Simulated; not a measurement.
# CoW2B2, PBE +U with spin-orbit coupling: a self-consistent calculation at fixed positions

Program: an electronic-structure code (development build), plane waves with its own PAW datasets. The cell is strained, with displaced atoms. It was generated, and needn't be a real material.

## Input

Lengths are in Å, energies in eV and positions fractional. Keys for the starting density, mixing and convergence are left out.

```yaml
crystal:
  lattice:
    - [0.024613, -0.002827, 3.245081]
    - [3.672092, -2.389176, 1.651977]
    - [3.603449, 2.320923, -1.597165]
  atoms:
    - { symbol: Co, position: [0.024146, 0.020319, 0.010394] }
    - { symbol: W, position: [0.51366, 0.717126, 0.678139] }
    - { symbol: W, position: [0.532257, 0.319994, 0.320427] }
    - { symbol: B, position: [0.82411, 0.700234, 0.307664] }
    - { symbol: B, position: [0.197001, 0.321953, 0.700086] }
kpoints:
  mp_grid: { grid: [7, 5, 5], shift: [0.5, 0.0, 0.5] }
magnetization:
  noncollinear: true
  spin_orbit: true
scf:
  occupations: { method: fermi_dirac, width: 0.0188 }
hamiltonian:
  pseudopotentials: { kind: paw_fr }
  xc: pbe
  hubbard:
    projectors: all-electron-ortho-atomic
    sites: [{ species: W, l: d, u_eff: 7.97 }]
basis:
  ecutwfc: 420
```

## Result

- Free energy: -26239.9680 eV per cell, -5247.9936 eV per atom (its zero depends on the PAW datasets)
- Energy extrapolated to zero smearing: -26239.9665 eV per cell
- Valence electrons: 51
- k-points at the start of the run: 88
- Spin: spinor wavefunctions, with every site's spin moment under 0.01 μB

Electrons near each atom are the smooth valence density's integral over a sphere (radii in Å: Co 1.39, W 1.40, B 1.15). The spheres may overlap, only waves up to 11 Å⁻¹ are summed, and the values aren't ionic charges.

| Atom | Electrons |
|---|---|
| Co 1 | 17.30 |
| W 2 | 12.61 |
| W 3 | 12.64 |
| B 4 | 3.25 |
| B 5 | 3.23 |

Eigenvalues of the Hubbard occupation matrices (spin and orbital together):

- W 2 5d: 0.27 0.27 0.32 0.32 0.39 0.39 0.69 0.69 0.74 0.74
- W 3 5d: 0.26 0.26 0.32 0.32 0.40 0.40 0.69 0.69 0.75 0.75

Long-wave Fourier components of the smooth valence density, as its integral over the cell times exp(-iG·r), in electrons:

| h k l | d, Å | Re | Im |
|---|---|---|---|
| 0 1 0 | 3.986 | 6.67 | -1.01 |
| 0 0 1 | 3.918 | 4.71 | -0.94 |
| 0 1 1 | 3.637 | 4.48 | -1.57 |
| 1 1 0 | 2.980 | 14.6 | -4.54 |
| 1 0 -1 | 2.947 | 15.2 | -1.80 |
| 1 1 -1 | 2.673 | 0.12 | 0.73 |
| 1 0 0 | 2.670 | 0.13 | -0.03 |
| 0 1 -1 | 2.353 | 19.9 | -1.89 |
| 1 2 0 | 2.178 | 16.4 | -6.72 |
| 0 2 1 | 2.172 | 17.1 | -4.98 |
| 1 1 1 | 2.154 | 15.9 | -5.03 |
| 1 -1 -1 | 2.150 | 17.4 | 0.23 |
| 0 1 2 | 2.139 | 17.6 | -3.43 |
| 1 0 -2 | 2.131 | 16.2 | -1.10 |

A later search on this cell and these settings reached a lower state, so the state above isn't the ground state.
